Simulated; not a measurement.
# Bi2Ba2S8B2, r2SCAN: a self-consistent calculation at fixed positions

Program: an electronic-structure code (development build), plane waves with its own PAW datasets. The cell is strained, with displaced atoms. It was generated, and needn't be a real material.

## Input

Lengths are in Å, energies in eV and positions fractional. Keys for the starting density, mixing and convergence are left out.

```yaml
crystal:
  lattice:
    - [0.020064, 6.348867, 0.057549]
    - [7.646886, -3.150357, 0.003921]
    - [1.521138, -0.063342, -7.398334]
  atoms:
    - { symbol: Bi, position: [0.456809, 0.904431, 0.255741] }
    - { symbol: Bi, position: [0.562765, 0.091859, 0.754068] }
    - { symbol: Ba, position: [0.828474, 0.638292, 0.700207] }
    - { symbol: Ba, position: [0.163284, 0.360844, 0.304544] }
    - { symbol: S, position: [0.326836, 0.688506, 0.546842] }
    - { symbol: S, position: [0.661294, 0.313379, 0.455506] }
    - { symbol: S, position: [0.963777, 0.931528, 0.329888] }
    - { symbol: S, position: [0.023953, 0.056235, 0.686184] }
    - { symbol: S, position: [0.605984, 0.723599, 0.089164] }
    - { symbol: S, position: [0.90758, 0.279999, 0.920972] }
    - { symbol: S, position: [0.393553, 0.279462, 0.917798] }
    - { symbol: S, position: [0.106459, 0.713427, 0.074626] }
    - { symbol: B, position: [0.882495, 0.790647, 0.16295] }
    - { symbol: B, position: [0.119528, 0.219025, 0.839867] }
kpoints:
  mp_grid: { grid: [3, 3, 3], shift: [0.5, 0.5, 0.0] }
magnetization:
  spin_polarized: false
scf:
  occupations: { method: cold, width: 0.027 }
  lower_state_search: "off"
hamiltonian:
  pseudopotentials: { kind: paw }
  xc: r2scan
basis:
  ecutwfc: 500
```

## Result

- Free energy: -44325.6399 eV per cell, -3166.1171 eV per atom (its zero depends on the PAW datasets)
- Energy extrapolated to zero smearing: -44325.6399 eV per cell
- Valence electrons: 104
- k-points at the start of the run: 14
- Spin: not polarised

Electrons near each atom are the smooth valence density's integral over a sphere (radii in Å: Bi 1.40, Ba 1.40, S 1.32, B 1.15). The spheres may overlap, only waves up to 11 Å⁻¹ are summed, and the values aren't ionic charges.

| Atom | Electrons |
|---|---|
| Bi 1 | 12.72 |
| Bi 2 | 12.68 |
| Ba 3 | 7.30 |
| Ba 4 | 7.30 |
| S 5 | 5.30 |
| S 6 | 5.27 |
| S 7 | 5.50 |
| S 8 | 5.46 |
| S 9 | 5.62 |
| S 10 | 5.60 |
| S 11 | 5.59 |
| S 12 | 5.42 |
| B 13 | 3.26 |
| B 14 | 3.44 |

Long-wave Fourier components of the smooth valence density, as the integral over the cell of the density times exp(-iG·r), in electrons:

| h k l | d, Å | Re | Im |
|---|---|---|---|
| 0 1 0 | 7.506 | 14.4 | 0.57 |
| 0 0 1 | 7.404 | 0.88 | 0.30 |
| 0 1 1 | 5.883 | 17.1 | -0.34 |
| 1 0 0 | 5.867 | -7.49 | 1.37 |
| 1 -1 0 | 5.826 | -11.1 | 2.17 |
| 0 1 -1 | 4.817 | -16.3 | -0.95 |
| 1 -1 -1 | 4.801 | -9.24 | 0.43 |
| 1 0 1 | 4.740 | -10.1 | 0.60 |
| 1 0 -1 | 4.469 | 10.9 | -0.97 |
| 1 -1 1 | 4.384 | 12.2 | 0.22 |
| 1 1 0 | 3.949 | -10.2 | 1.06 |
| 1 -2 0 | 3.911 | -9.97 | 1.42 |
| 0 2 0 | 3.753 | -10.7 | 0.65 |
| 1 -2 -1 | 3.722 | -11.0 | 1.68 |

This state isn't known to be the ground state.
